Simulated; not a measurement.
# CsF3CoBaScO3, PBE +U: a self-consistent calculation at fixed positions

Program: an electronic-structure code (development build), plane waves with its own PAW datasets. The cell is a stack of two films. It was generated, and needn't be a real material.

## Input

Lengths are in Å, energies in eV and positions fractional. Keys for the starting density, mixing and convergence are left out.

```yaml
crystal:
  lattice:
    - [4.19354, 0.043741, 0.012638]
    - [0.043741, 4.243443, 0.029642]
    - [0.02709, 0.06354, 9.21886]
  atoms:
    - { symbol: Cs, position: [0.351004, 0.729283, 0.112508] }
    - { symbol: F, position: [0.854775, 0.709054, 0.334234] }
    - { symbol: F, position: [0.855058, 0.222071, 0.112947] }
    - { symbol: F, position: [0.353346, 0.211509, 0.339454] }
    - { symbol: Co, position: [0.849771, 0.237649, 0.337314], spin: 3.0 }
    - { symbol: Ba, position: [0.985178, 0.724253, 0.620914] }
    - { symbol: Sc, position: [0.481376, 0.224291, 0.857159] }
    - { symbol: O, position: [0.978509, 0.212899, 0.851986] }
    - { symbol: O, position: [0.458364, 0.716503, 0.853819] }
    - { symbol: O, position: [0.443086, 0.253043, 0.609905] }
kpoints:
  mp_grid: { grid: [4, 4, 2], shift: [0.5, 0.5, 0.5] }
magnetization:
  spin_polarized: true
scf:
  occupations: { method: fermi_dirac }
hamiltonian:
  pseudopotentials: { kind: paw }
  xc: pbe
  hubbard:
    sites: [{ species: Co, l: d, u_eff: 3.53 }]
    projectors: all-electron-ortho-atomic
basis:
  ecutwfc: 420
```

## Result

- Free energy: -23014.1121 eV per cell, -2301.4112 eV per atom (its zero depends on the PAW datasets)
- Energy extrapolated to zero smearing: -23014.0336 eV per cell
- Valence electrons: 86
- k-points at the start of the run: 16
- Spin: collinear
- Total spin moment of the cell: about 2.0 μB

Electrons near each atom are the smooth valence density's integral over a sphere (radii in Å: Cs 1.40, F 0.96, Co 1.39, Ba 1.40, Sc 1.40, O 0.95). The spheres may overlap, only waves up to 11 Å⁻¹ are summed, and the values aren't ionic charges. The spin moments are the program's own, from other spheres that don't overlap.

| Atom | Electrons | Spin moment, μB |
|---|---|---|
| Cs 1 | 6.79 | -0.01 |
| F 2 | 6.71 | 0.04 |
| F 3 | 6.68 | 0.04 |
| F 4 | 6.70 | 0.04 |
| Co 5 | 16.06 | 2.56 |
| Ba 6 | 7.33 | 0.00 |
| Sc 7 | 9.82 | 0.02 |
| O 8 | 5.56 | -0.29 |
| O 9 | 5.63 | -0.25 |
| O 10 | 5.46 | -0.29 |

Eigenvalues of the Hubbard occupation matrices (spin up; spin down):

- Co 5 3d: 0.99 1.00 1.00 1.00 1.00; 0.04 0.09 0.11 0.99 1.00

Long-wave Fourier components of the smooth valence density, as its integral over the cell times exp(-iG·r), in electrons:

| h k l | d, Å | Re | Im |
|---|---|---|---|
| 0 0 1 | 9.218 | -1.78 | -8.05 |
| 0 0 2 | 4.609 | -14.3 | 19.6 |
| 0 1 0 | 4.242 | 1.81 | -22.9 |
| 1 0 0 | 4.193 | 2.00 | 9.34 |
| 0 1 1 | 3.874 | -5.59 | 1.35 |
| 0 1 -1 | 3.834 | 8.16 | 2.75 |
| 1 0 1 | 3.825 | 4.70 | -17.5 |
| 1 0 -1 | 3.808 | -19.8 | 8.46 |
| 0 1 2 | 3.143 | 13.8 | 8.06 |
| 1 0 2 | 3.110 | -9.59 | -5.18 |
| 0 1 -2 | 3.100 | -14.8 | 3.95 |
| 1 0 -2 | 3.093 | 4.34 | -3.95 |
| 0 0 3 | 3.073 | 9.00 | 3.80 |
| 1 1 0 | 3.014 | 7.58 | -0.79 |

This state isn't known to be the ground state.
